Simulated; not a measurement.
# Yb2Cu2Si2, PBE: a self-consistent calculation at fixed positions

Program: an electronic-structure code (development build), plane waves with its own PAW datasets. The cell is strained, with displaced atoms. It was generated, and needn't be a real material.

## Input

Lengths are in Å, energies in eV and positions fractional. Keys for the starting density, mixing and convergence are left out.

```yaml
crystal:
  lattice:
    - [2.053627, 3.548387, 0.028065]
    - [-2.061831, 3.553124, 0.017068]
    - [0.019037, 0.045112, 7.197367]
  atoms:
    - { symbol: Yb, position: [0.05737, 0.876772, 0.022183] }
    - { symbol: Yb, position: [0.026334, 0.022065, 0.512117] }
    - { symbol: Cu, position: [0.325266, 0.348963, 0.254068] }
    - { symbol: Cu, position: [0.678536, 0.633206, 0.765122] }
    - { symbol: Si, position: [0.365705, 0.350478, 0.757046] }
    - { symbol: Si, position: [0.642797, 0.66763, 0.250997] }
kpoints:
  mp_grid: { grid: [5, 5, 3], shift: [0.5, 0.5, 0.0] }
magnetization:
  spin_polarized: true
scf:
  occupations: { method: fermi_dirac, width: 0.0454 }
hamiltonian:
  pseudopotentials: { kind: paw }
  xc: pbe
basis:
  ecutwfc: 420
```

## Result

- Free energy: -42113.7475 eV per cell, -7018.9579 eV per atom (its zero depends on the PAW datasets)
- Energy extrapolated to zero smearing: -42113.7210 eV per cell
- Valence electrons: 94
- k-points at the start of the run: 38
- Spin: collinear, with every site's spin moment under 0.01 μB

Electrons near each atom are the smooth valence density's integral over a sphere (radii in Å: Yb 1.40, Cu 1.40, Si 1.40). The spheres may overlap, only waves up to 11 Å⁻¹ are summed, and the values aren't ionic charges.

| Atom | Electrons |
|---|---|
| Yb 1 | 22.26 |
| Yb 2 | 22.12 |
| Cu 3 | 18.91 |
| Cu 4 | 18.88 |
| Si 5 | 3.68 |
| Si 6 | 3.60 |

Long-wave Fourier components of the smooth valence density, as its integral over the cell times exp(-iG·r), in electrons:

| h k l | d, Å | Re | Im |
|---|---|---|---|
| 0 0 1 | 7.197 | 1.23 | -1.46 |
| 0 0 2 | 3.598 | 0.86 | -3.83 |
| 0 1 0 | 3.564 | 9.30 | 9.18 |
| 1 0 0 | 3.557 | 18.5 | -9.13 |
| 1 1 0 | 3.550 | 19.7 | 1.36 |
| 1 0 1 | 3.203 | -26.8 | -2.24 |
| 1 1 1 | 3.200 | 24.8 | 10.8 |
| 0 1 1 | 3.196 | -24.7 | 13.7 |
| 0 1 -1 | 3.192 | 13.6 | 17.3 |
| 1 0 -1 | 3.175 | 23.9 | -0.94 |
| 1 1 -1 | 3.168 | -27.0 | 9.71 |
| 1 0 2 | 2.544 | 36.6 | -14.7 |
| 1 1 2 | 2.543 | 40.8 | -5.48 |
| 0 1 2 | 2.534 | 42.8 | 1.64 |

This state isn't known to be the ground state.
